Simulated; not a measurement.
# AsLu, PBE: a self-consistent calculation at fixed positions

Program: an electronic-structure code (development build), plane waves with its own PAW datasets. The system is an isolated atom, molecule or cluster in a periodic box.

## Input

Lengths are in Å, energies in eV and positions fractional. Keys for the starting density, mixing and convergence are left out.

```yaml
crystal:
  lattice:
    - [13.017302, 0.0, 0.0]
    - [0.0, 13.017302, 0.0]
    - [0.0, 0.0, 13.017302]
  atoms:
    - { symbol: As, position: [0.5, 0.5, 0.307947919], spin: 3.0 }
    - { symbol: Lu, position: [0.5, 0.5, 0.692052081], spin: 1.0 }
kpoints:
  mp_grid: { grid: [1, 1, 1], shift: [0.0, 0.0, 0.0] }
magnetization:
  spin_polarized: true
scf:
  occupations: { method: gaussian, width: 0.011 }
hamiltonian:
  pseudopotentials: { kind: paw }
  xc: pbe
basis:
  ecutwfc: 420
```

## Result

- Free energy: -19581.8357 eV per cell, -9790.9178 eV per atom (its zero depends on the PAW datasets)
- Energy extrapolated to zero smearing: -19581.8357 eV per cell
- Valence electrons: 40
- k-points at the start of the run: 1 (the crystal's symmetry wasn't imposed)
- Spin: collinear
- Total spin moment of the cell: about 2.0 μB

Electrons near each atom are the smooth valence density's integral over a sphere (radii in Å: As 1.40, Lu 1.40). The spheres may overlap, only waves up to 11 Å⁻¹ are summed, and the values aren't ionic charges. The spin moments are the program's own, from other spheres that don't overlap.

| Atom | Electrons | Spin moment, μB |
|---|---|---|
| As 1 | 13.52 | 2.45 |
| Lu 2 | 22.61 | -0.58 |

Long-wave Fourier components of the smooth valence density, as its integral over the cell times exp(-iG·r), in electrons:

| h k l | d, Å | Re | Im |
|---|---|---|---|
| 0 0 1 | 13.017 | -13.9 | 8.62 |
| 0 1 0 | 13.017 | -38.9 | 0.00 |
| 1 0 0 | 13.017 | -38.9 | 0.00 |
| 0 1 1 | 9.205 | 13.5 | -8.45 |
| 0 1 -1 | 9.205 | 13.5 | 8.45 |
| 1 0 1 | 9.205 | 13.5 | -8.43 |
| 1 0 -1 | 9.205 | 13.5 | 8.43 |
| 1 1 0 | 9.205 | 37.9 | 0.00 |
| 1 -1 0 | 9.205 | 37.9 | 0.00 |
| 1 1 1 | 7.516 | -13.2 | 8.28 |
| 1 1 -1 | 7.516 | -13.2 | -8.28 |
| 1 -1 1 | 7.516 | -13.2 | 8.28 |
| 1 -1 -1 | 7.516 | -13.2 | -8.28 |
| 0 0 2 | 6.509 | -26.8 | -5.78 |

This state isn't known to be the ground state.
